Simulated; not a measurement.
# Se4Cm2, PBE: a self-consistent calculation at fixed positions

Program: an electronic-structure code (development build), plane waves with its own PAW datasets. The cell is strained, with displaced atoms. It was generated, and needn't be a real material.

## Input

Lengths are in Å, energies in eV and positions fractional. Keys for the starting density, mixing and convergence are left out.

```yaml
crystal:
  lattice:
    - [4.031503, -0.028267, -0.014892]
    - [-0.028267, 4.009573, -0.008739]
    - [-0.030428, -0.017855, 8.168718]
  atoms:
    - { symbol: Se, position: [0.97139, 0.020199, 0.992198] }
    - { symbol: Se, position: [0.522712, 0.469819, 0.97822] }
    - { symbol: Se, position: [0.438942, 0.997738, 0.620317] }
    - { symbol: Se, position: [0.006402, 0.465436, 0.369876] }
    - { symbol: Cm, position: [0.556141, 0.969674, 0.250347] }
    - { symbol: Cm, position: [0.03643, 0.467508, 0.738095] }
kpoints:
  mp_grid: { grid: [5, 5, 3], shift: [0.5, 0.5, 0.5] }
magnetization:
  spin_polarized: true
scf:
  occupations: { method: fermi_dirac }
hamiltonian:
  pseudopotentials: { kind: paw }
  xc: pbe
basis:
  ecutwfc: 420
```

## Result

- Free energy: -54272.4040 eV per cell, -9045.4007 eV per atom (its zero depends on the PAW datasets)
- Energy extrapolated to zero smearing: -54272.3793 eV per cell
- Valence electrons: 100
- k-points at the start of the run: 38
- Spin: collinear
- Total spin moment of the cell: about 13.6 μB

Electrons near each atom are the smooth valence density's integral over a sphere (radii in Å: Se 1.40, Cm 1.40). The spheres may overlap, only waves up to 11 Å⁻¹ are summed, and the values aren't ionic charges. The spin moments are the program's own, from other spheres that don't overlap.

| Atom | Electrons | Spin moment, μB |
|---|---|---|
| Se 1 | 15.20 | -0.04 |
| Se 2 | 15.17 | -0.04 |
| Se 3 | 15.16 | -0.02 |
| Se 4 | 15.13 | -0.03 |
| Cm 5 | 15.42 | 6.51 |
| Cm 6 | 15.52 | 6.45 |

Long-wave Fourier components of the smooth valence density, as its integral over the cell times exp(-iG·r), in electrons:

| h k l | d, Å | Re | Im |
|---|---|---|---|
| 0 0 1 | 8.168 | 7.35 | 2.11 |
| 0 0 2 | 4.084 | 0.30 | 2.90 |
| 1 0 0 | 4.031 | 1.31 | 0.20 |
| 0 1 0 | 4.009 | 0.44 | -6.72 |
| 1 0 -1 | 3.626 | -9.85 | 3.77 |
| 0 1 -1 | 3.605 | -2.49 | 4.19 |
| 1 0 1 | 3.604 | 8.07 | 11.6 |
| 0 1 1 | 3.593 | 3.06 | -8.00 |
| 1 0 -2 | 2.880 | 3.25 | -15.3 |
| 0 1 -2 | 2.868 | -1.21 | 18.4 |
| 1 -1 0 | 2.863 | -16.1 | 7.17 |
| 1 0 2 | 2.858 | -5.68 | 19.2 |
| 0 1 2 | 2.855 | 4.42 | -24.3 |
| 1 1 0 | 2.823 | -16.9 | -3.20 |

This state isn't known to be the ground state. An open f shell has many self-consistent states, and a run often ends in a higher one.
